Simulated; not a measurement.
# Nd2Rh4, a composed functional: a self-consistent calculation at fixed positions

Program: an electronic-structure code (development build), plane waves with its own PAW datasets. The cell is a known structure type with other elements put in, at an estimated volume. It was generated, and needn't be a real material.

## Input

Lengths are in Å, energies in eV and positions fractional. Keys for the starting density, mixing and convergence are left out.

```yaml
crystal:
  lattice:
    - [0.0, 3.782091, 3.782091]
    - [3.782091, 0.0, 3.782091]
    - [3.782091, 3.782091, 0.0]
  atoms:
    - { symbol: Nd, position: [0.0, 0.0, 0.0] }
    - { symbol: Nd, position: [0.25, 0.25, 0.25] }
    - { symbol: Rh, position: [0.625, 0.625, 0.625] }
    - { symbol: Rh, position: [0.125, 0.625, 0.625] }
    - { symbol: Rh, position: [0.625, 0.625, 0.125] }
    - { symbol: Rh, position: [0.625, 0.125, 0.625] }
kpoints:
  mp_grid: { grid: [4, 4, 4], shift: [0.0, 0.0, 0.0] }
magnetization:
  spin_polarized: false
scf:
  occupations: { method: fermi_dirac }
  lower_state_search: "off"
hamiltonian:
  pseudopotentials: { kind: paw }
  xc: { exchange: { pbe: 0.11, rpbe: 0.89 }, correlation: lda }
basis:
  ecutwfc: 420
```

## Result

- Free energy: -40657.5348 eV per cell, -6776.2558 eV per atom (its zero depends on the PAW datasets)
- Energy extrapolated to zero smearing: -40657.0828 eV per cell
- Valence electrons: 96
- k-points at the start of the run: 8
- Spin: not polarised

Electrons near each atom are the smooth valence density's integral over a sphere (radii in Å: Nd 1.40, Rh 1.40). The spheres may overlap, only waves up to 11 Å⁻¹ are summed, and the values aren't ionic charges.

| Atom | Electrons |
|---|---|
| Nd 1 | 11.71 |
| Nd 2 | 11.71 |
| Rh 3 | 16.42 |
| Rh 4 | 16.42 |
| Rh 5 | 16.42 |
| Rh 6 | 16.42 |

Long-wave Fourier components of the smooth valence density, as the integral over the cell of the density times exp(-iG·r), in electrons:

| h k l | d, Å | Re | Im |
|---|---|---|---|
| 0 0 1 | 4.367 | -9.74 | 9.74 |
| 0 1 0 | 4.367 | -9.74 | 9.74 |
| 1 0 0 | 4.367 | -9.74 | 9.74 |
| 1 1 1 | 4.367 | -9.74 | -9.74 |
| 0 1 -1 | 2.674 | 11.1 | 0.00 |
| 1 0 -1 | 2.674 | 11.1 | 0.00 |
| 1 1 2 | 2.674 | 11.1 | 0.00 |
| 1 2 1 | 2.674 | 11.1 | 0.00 |
| 1 -1 0 | 2.674 | 11.1 | 0.00 |
| 2 1 1 | 2.674 | 11.1 | 0.00 |
| 0 1 2 | 2.281 | 15.7 | 15.7 |
| 0 2 1 | 2.281 | 15.7 | 15.7 |
| 1 0 2 | 2.281 | 15.7 | 15.7 |
| 1 1 -1 | 2.281 | 15.7 | -15.7 |

This state isn't known to be the ground state. Spin polarisation was switched off, and a magnetic state may lie much lower.
